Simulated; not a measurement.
# IrBaO3, PBE: a self-consistent calculation at fixed positions

Program: an electronic-structure code (development build), plane waves with its own PAW datasets. The cell is strained, with displaced atoms. It was generated, and needn't be a real material.

## Input

Lengths are in Å, energies in eV and positions fractional. Keys for the starting density, mixing and convergence are left out.

```yaml
crystal:
  lattice:
    - [4.137812, 0.016125, 0.008318]
    - [0.016125, 4.144396, -0.006271]
    - [0.008318, -0.006271, 4.16721]
  atoms:
    - { symbol: Ir, position: [0.997192, 0.006479, 0.998048] }
    - { symbol: Ba, position: [0.494455, 0.494609, 0.494918] }
    - { symbol: O, position: [0.496228, 0.98853, 0.003956] }
    - { symbol: O, position: [0.002892, 0.49373, 0.005356] }
    - { symbol: O, position: [0.986059, 0.998805, 0.498969] }
kpoints:
  mp_grid: { grid: [4, 4, 4], shift: [0.0, 0.0, 0.0] }
magnetization:
  spin_polarized: false
scf:
  occupations: { method: fermi_dirac }
  lower_state_search: "off"
hamiltonian:
  pseudopotentials: { kind: paw }
  xc: pbe
basis:
  ecutwfc: 420
```

## Result

- Free energy: -19587.1114 eV per cell, -3917.4223 eV per atom (its zero depends on the PAW datasets)
- Energy extrapolated to zero smearing: -19587.0352 eV per cell
- Valence electrons: 45
- k-points at the start of the run: 36
- Spin: not polarised

Electrons near each atom are the smooth valence density's integral over a sphere (radii in Å: Ir 1.40, Ba 1.40, O 0.95). The spheres may overlap, only waves up to 11 Å⁻¹ are summed, and the values aren't ionic charges.

| Atom | Electrons |
|---|---|
| Ir 1 | 16.01 |
| Ba 2 | 7.37 |
| O 3 | 5.64 |
| O 4 | 5.64 |
| O 5 | 5.63 |

Long-wave Fourier components of the smooth valence density, as the integral over the cell of the density times exp(-iG·r), in electrons:

| h k l | d, Å | Re | Im |
|---|---|---|---|
| 0 0 1 | 4.167 | 12.1 | -0.36 |
| 0 1 0 | 4.144 | 12.1 | -0.48 |
| 1 0 0 | 4.138 | 12.1 | 0.27 |
| 0 1 -1 | 2.943 | 8.41 | -0.41 |
| 1 0 1 | 2.942 | 8.44 | -0.14 |
| 1 1 0 | 2.940 | 8.42 | -0.10 |
| 0 1 1 | 2.934 | 8.39 | 0.06 |
| 1 0 -1 | 2.930 | 8.40 | -0.45 |
| 1 -1 0 | 2.917 | 8.31 | 1.39 |
| 1 1 1 | 2.403 | -5.56 | -0.89 |
| 1 1 -1 | 2.401 | -5.55 | -1.35 |
| 1 -1 1 | 2.395 | -5.55 | 0.78 |
| 1 -1 -1 | 2.384 | -5.54 | 0.32 |
| 0 0 2 | 2.084 | 16.7 | -0.10 |

This state isn't known to be the ground state.
